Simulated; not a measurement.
# YRu2Si2, a composed functional: a self-consistent calculation at fixed positions

Program: an electronic-structure code (development build), plane waves with its own PAW datasets. The cell is strained, with displaced atoms. It was generated, and needn't be a real material.

## Input

Lengths are in Å, energies in eV and positions fractional. Keys for the starting density, mixing and convergence are left out.

```yaml
crystal:
  lattice:
    - [0.079223, 4.144814, 0.074928]
    - [4.231206, 0.079223, 0.014724]
    - [2.138319, 2.026041, -4.693041]
  atoms:
    - { symbol: "Y", position: [0.989103, 0.999893, 0.987039] }
    - { symbol: Ru, position: [0.739091, 0.245152, 0.500752] }
    - { symbol: Ru, position: [0.233794, 0.733675, 0.512366] }
    - { symbol: Si, position: [0.344101, 0.368121, 0.249492] }
    - { symbol: Si, position: [0.632948, 0.625387, 0.742561] }
kpoints:
  mp_grid: { grid: [5, 5, 4], shift: [0.0, 0.0, 0.0] }
magnetization:
  spin_polarized: false
scf:
  occupations: { method: tetrahedron }
  lower_state_search: "off"
hamiltonian:
  pseudopotentials: { kind: paw }
  xc: { exchange: r2scan, correlation: pbe }
basis:
  ecutwfc: 500
```

## Result

- Free energy: -16922.1235 eV per cell, -3384.4247 eV per atom (its zero depends on the PAW datasets)
- Valence electrons: 51
- k-points at the start of the run: 51
- Spin: not polarised

Electrons near each atom are the smooth valence density's integral over a sphere (radii in Å: Y 1.40, Ru 1.40, Si 1.40). The spheres may overlap, only waves up to 11 Å⁻¹ are summed, and the values aren't ionic charges.

| Atom | Electrons |
|---|---|
| Y 1 | 8.81 |
| Ru 2 | 15.46 |
| Ru 3 | 15.47 |
| Si 4 | 3.91 |
| Si 5 | 4.08 |

Long-wave Fourier components of the smooth valence density, as its integral over the cell times exp(-iG·r), in electrons:

| h k l | d, Å | Re | Im |
|---|---|---|---|
| 0 0 1 | 4.736 | -18.3 | 1.72 |
| 0 1 0 | 3.870 | 3.24 | -0.11 |
| 0 1 1 | 3.853 | 3.98 | 0.43 |
| 1 0 0 | 3.845 | 4.77 | 0.33 |
| 1 0 1 | 3.745 | 4.14 | 0.73 |
| 1 1 1 | 3.016 | -12.0 | -1.10 |
| 1 -1 0 | 2.904 | -11.8 | 0.10 |
| 1 1 0 | 2.580 | 20.5 | 2.78 |
| 1 0 -1 | 2.555 | 4.37 | -0.12 |
| 0 1 -1 | 2.537 | 6.24 | -0.21 |
| 0 1 2 | 2.522 | 5.53 | 0.72 |
| 1 1 2 | 2.509 | 20.0 | 2.06 |
| 1 -1 -1 | 2.499 | 19.8 | 0.89 |
| 1 0 2 | 2.468 | 3.69 | 0.99 |

This state isn't known to be the ground state.
